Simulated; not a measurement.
# SnF2N2H4, PBE: a self-consistent calculation at fixed positions

Program: an electronic-structure code (development build), plane waves with its own PAW datasets. The cell is strained, with displaced atoms. It was generated, and needn't be a real material.

## Input

Lengths are in Å, energies in eV and positions fractional. Keys for the starting density, mixing and convergence are left out.

```yaml
crystal:
  lattice:
    - [-0.001331, 3.31885, 0.000404]
    - [5.459649, -1.661615, 8.6e-05]
    - [1.393607, -0.001163, -4.95423]
  atoms:
    - { symbol: Sn, position: [0.978006, 0.988464, 0.008078] }
    - { symbol: F, position: [0.904307, 0.771919, 0.747586] }
    - { symbol: F, position: [0.131517, 0.238886, 0.223063] }
    - { symbol: "N", position: [0.623066, 0.198818, 0.779891] }
    - { symbol: "N", position: [0.412005, 0.816217, 0.230104] }
    - { symbol: H, position: [0.598946, 0.201878, 0.569576] }
    - { symbol: H, position: [0.394523, 0.779785, 0.44641] }
    - { symbol: H, position: [0.707782, 0.393407, 0.768219] }
    - { symbol: H, position: [0.263736, 0.583147, 0.220685] }
kpoints:
  mp_grid: { grid: [6, 4, 4], shift: [0.5, 0.5, 0.5] }
magnetization:
  spin_polarized: false
scf:
  occupations: { method: fermi_dirac }
  lower_state_search: "off"
hamiltonian:
  pseudopotentials: { kind: paw }
  xc: pbe
basis:
  ecutwfc: 420
```

## Result

- Free energy: -8474.3509 eV per cell, -941.5945 eV per atom (its zero depends on the PAW datasets)
- Energy extrapolated to zero smearing: -8474.3509 eV per cell
- Valence electrons: 42
- k-points at the start of the run: 48
- Spin: not polarised

Electrons near each atom are the smooth valence density's integral over a sphere (radii in Å: Sn 1.40, F 0.96, N 1.02, H 0.66). The spheres may overlap, only waves up to 11 Å⁻¹ are summed, and the values aren't ionic charges.

| Atom | Electrons |
|---|---|
| Sn 1 | 12.78 |
| F 2 | 6.71 |
| F 3 | 6.73 |
| N 4 | 5.27 |
| N 5 | 5.14 |
| H 6 | 0.84 |
| H 7 | 0.84 |
| H 8 | 0.90 |
| H 9 | 0.59 |

Long-wave Fourier components of the smooth valence density, as its integral over the cell times exp(-iG·r), in electrons:

| h k l | d, Å | Re | Im |
|---|---|---|---|
| 0 1 0 | 5.255 | 14.9 | 0.47 |
| 0 0 1 | 4.954 | 12.1 | -0.38 |
| 0 1 1 | 4.220 | 6.80 | -1.08 |
| 0 1 -1 | 3.199 | 11.8 | -0.39 |
| 1 -1 0 | 3.166 | 9.10 | 0.28 |
| 1 0 0 | 3.164 | 10.1 | 0.80 |
| 1 -1 -1 | 2.772 | -3.65 | 2.16 |
| 1 0 1 | 2.771 | -3.96 | 1.30 |
| 0 2 1 | 2.635 | 7.93 | 0.09 |
| 0 2 0 | 2.628 | -7.88 | 2.09 |
| 1 -1 1 | 2.574 | 18.3 | -0.10 |
| 1 0 -1 | 2.574 | 18.5 | -0.25 |
| 0 1 2 | 2.519 | 4.50 | -0.41 |
| 0 0 2 | 2.477 | -8.41 | -2.22 |

This state isn't known to be the ground state.
